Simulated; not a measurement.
# RbSbF6, a composed functional: a self-consistent calculation at fixed positions

Program: an electronic-structure code (development build), plane waves with its own PAW datasets. The cell is a known structure type with other elements put in, at an estimated volume. It was generated, and needn't be a real material.

## Input

Lengths are in Å, energies in eV and positions fractional. Keys for the starting density, mixing and convergence are left out.

```yaml
crystal:
  lattice:
    - [3.906784, 2.255585, 2.722165]
    - [-3.906784, 2.255585, 2.722165]
    - [0.0, -4.511169, 2.722165]
  atoms:
    - { symbol: Rb, position: [0.5, 0.5, 0.5] }
    - { symbol: Sb, position: [0.0, 0.0, 0.0] }
    - { symbol: F, position: [0.1993, 0.2839, 0.9179] }
    - { symbol: F, position: [0.9179, 0.1993, 0.2839] }
    - { symbol: F, position: [0.2839, 0.9179, 0.1993] }
    - { symbol: F, position: [0.8007, 0.7161, 0.0821] }
    - { symbol: F, position: [0.0821, 0.8007, 0.7161] }
    - { symbol: F, position: [0.7161, 0.0821, 0.8007] }
kpoints:
  mp_grid: { grid: [2, 2, 2], shift: [0, 0, 0] }
magnetization:
  spin_polarized: false
scf:
  occupations: { method: gaussian, width: 0.0137 }
hamiltonian:
  pseudopotentials: { kind: paw }
  xc: { preset: r2scan0, exx: 0.148 }
basis:
  ecutwfc: 500
```

## Result

The hybrid ran on the mesh above. Its free energy and density were then corrected to a 4×4×4 mesh, by adding the change that an r2SCAN run showed between the two meshes.

- Free energy: -14638.5544 eV per cell, -1829.8193 eV per atom (its zero depends on the PAW datasets)
- Valence electrons: 66
- k-points at the start of the run: 4
- Spin: not polarised

Electrons near each atom are the smooth valence density's integral over a sphere (radii in Å: Rb 1.40, Sb 1.40, F 0.96). The spheres may overlap, only waves up to 11 Å⁻¹ are summed, and the values aren't ionic charges.

| Atom | Electrons |
|---|---|
| Rb 1 | 7.42 |
| Sb 2 | 14.79 |
| F 3 | 6.81 |
| F 4 | 6.81 |
| F 5 | 6.81 |
| F 6 | 6.81 |
| F 7 | 6.81 |
| F 8 | 6.81 |

Long-wave Fourier components of the smooth valence density, as its integral over the cell times exp(-iG·r), in electrons:

| h k l | d, Å | Re | Im |
|---|---|---|---|
| 0 0 1 | 5.210 | 17.8 | 0.00 |
| 0 1 0 | 5.210 | 17.8 | 0.00 |
| 1 0 0 | 5.210 | 17.8 | 0.00 |
| 0 1 -1 | 3.907 | 15.7 | 0.00 |
| 1 0 -1 | 3.907 | 15.7 | 0.00 |
| 1 -1 0 | 3.907 | 15.7 | 0.00 |
| 1 0 1 | 3.496 | 15.0 | 0.00 |
| 0 1 1 | 3.496 | 15.0 | 0.00 |
| 1 1 0 | 3.496 | 15.0 | 0.00 |
| 1 1 -1 | 3.126 | 11.0 | 0.00 |
| 1 -1 1 | 3.126 | 11.0 | 0.00 |
| 1 -1 -1 | 3.126 | 11.0 | 0.00 |
| 1 1 1 | 2.722 | -21.1 | 0.00 |
| 0 0 2 | 2.605 | -1.02 | 0.00 |

This state isn't known to be the ground state.
